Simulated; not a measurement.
# CrKP2S7, a composed functional: a self-consistent calculation at fixed positions

Program: an electronic-structure code (development build), plane waves with its own PAW datasets. The cell is strained, with displaced atoms. It was generated, and needn't be a real material.

## Input

Lengths are in Å, energies in eV and positions fractional. Keys for the starting density, mixing and convergence are left out.

```yaml
crystal:
  lattice:
    - [4.107209, 4.618472, -0.010815]
    - [4.095971, -4.608488, 0.001601]
    - [0.850179, 0.009115, -6.014798]
  atoms:
    - { symbol: Cr, position: [0.512649, 0.519288, 0.004594] }
    - { symbol: K, position: [0.067952, 0.899644, 0.496046] }
    - { symbol: P, position: [0.075304, 0.335474, 0.926063] }
    - { symbol: P, position: [0.662664, 0.927565, 0.04721] }
    - { symbol: S, position: [0.84684, 0.463454, 0.741535] }
    - { symbol: S, position: [0.524237, 0.195204, 0.210444] }
    - { symbol: S, position: [0.518788, 0.842984, 0.834933] }
    - { symbol: S, position: [0.138282, 0.456082, 0.166248] }
    - { symbol: S, position: [0.328315, 0.354495, 0.684342] }
    - { symbol: S, position: [0.607823, 0.690288, 0.287521] }
    - { symbol: S, position: [0.976168, 0.052464, 0.996582] }
kpoints:
  mp_grid: { grid: [3, 3, 3], shift: [0.5, 0.0, 0.5] }
magnetization:
  spin_polarized: false
scf:
  occupations: { method: fermi_dirac, width: 0.1239 }
  lower_state_search: "off"
hamiltonian:
  pseudopotentials: { kind: paw }
  xc: { exchange: { slater: 0.89, b88: 0.11 }, correlation: pbe }
basis:
  ecutwfc: 420
```

## Result

- Free energy: -12232.9082 eV per cell, -1112.0826 eV per atom (its zero depends on the PAW datasets)
- Energy extrapolated to zero smearing: -12232.7185 eV per cell
- Valence electrons: 75
- k-points at the start of the run: 14
- Spin: not polarised

Electrons near each atom are the smooth valence density's integral over a sphere (radii in Å: Cr 1.40, K 1.40, P 1.39, S 1.32). The spheres may overlap, only waves up to 11 Å⁻¹ are summed, and the values aren't ionic charges.

| Atom | Electrons |
|---|---|
| Cr 1 | 13.94 |
| K 2 | 7.81 |
| P 3 | 6.77 |
| P 4 | 6.43 |
| S 5 | 5.36 |
| S 6 | 5.33 |
| S 7 | 5.96 |
| S 8 | 5.80 |
| S 9 | 5.37 |
| S 10 | 5.60 |
| S 11 | 6.06 |

Long-wave Fourier components of the smooth valence density, as its integral over the cell times exp(-iG·r), in electrons:

| h k l | d, Å | Re | Im |
|---|---|---|---|
| 1 0 0 | 6.102 | -9.29 | 0.49 |
| 0 1 0 | 6.090 | -10.2 | 0.33 |
| 0 0 1 | 6.014 | 19.6 | 0.01 |
| 1 -1 0 | 4.614 | 16.9 | 6.50 |
| 1 0 1 | 4.535 | -11.6 | 8.81 |
| 0 1 1 | 4.521 | -8.89 | -6.29 |
| 0 1 -1 | 4.073 | -11.9 | -1.94 |
| 1 0 -1 | 4.070 | -13.6 | 1.12 |
| 1 1 0 | 4.061 | 5.40 | -2.35 |
| 1 -1 1 | 3.665 | 6.57 | 12.3 |
| 1 -1 -1 | 3.656 | 6.50 | 14.5 |
| 1 1 1 | 3.610 | 7.33 | -4.77 |
| 1 1 -1 | 3.165 | -1.46 | -2.46 |
| 2 0 0 | 3.051 | 18.3 | -9.52 |

This state isn't known to be the ground state.
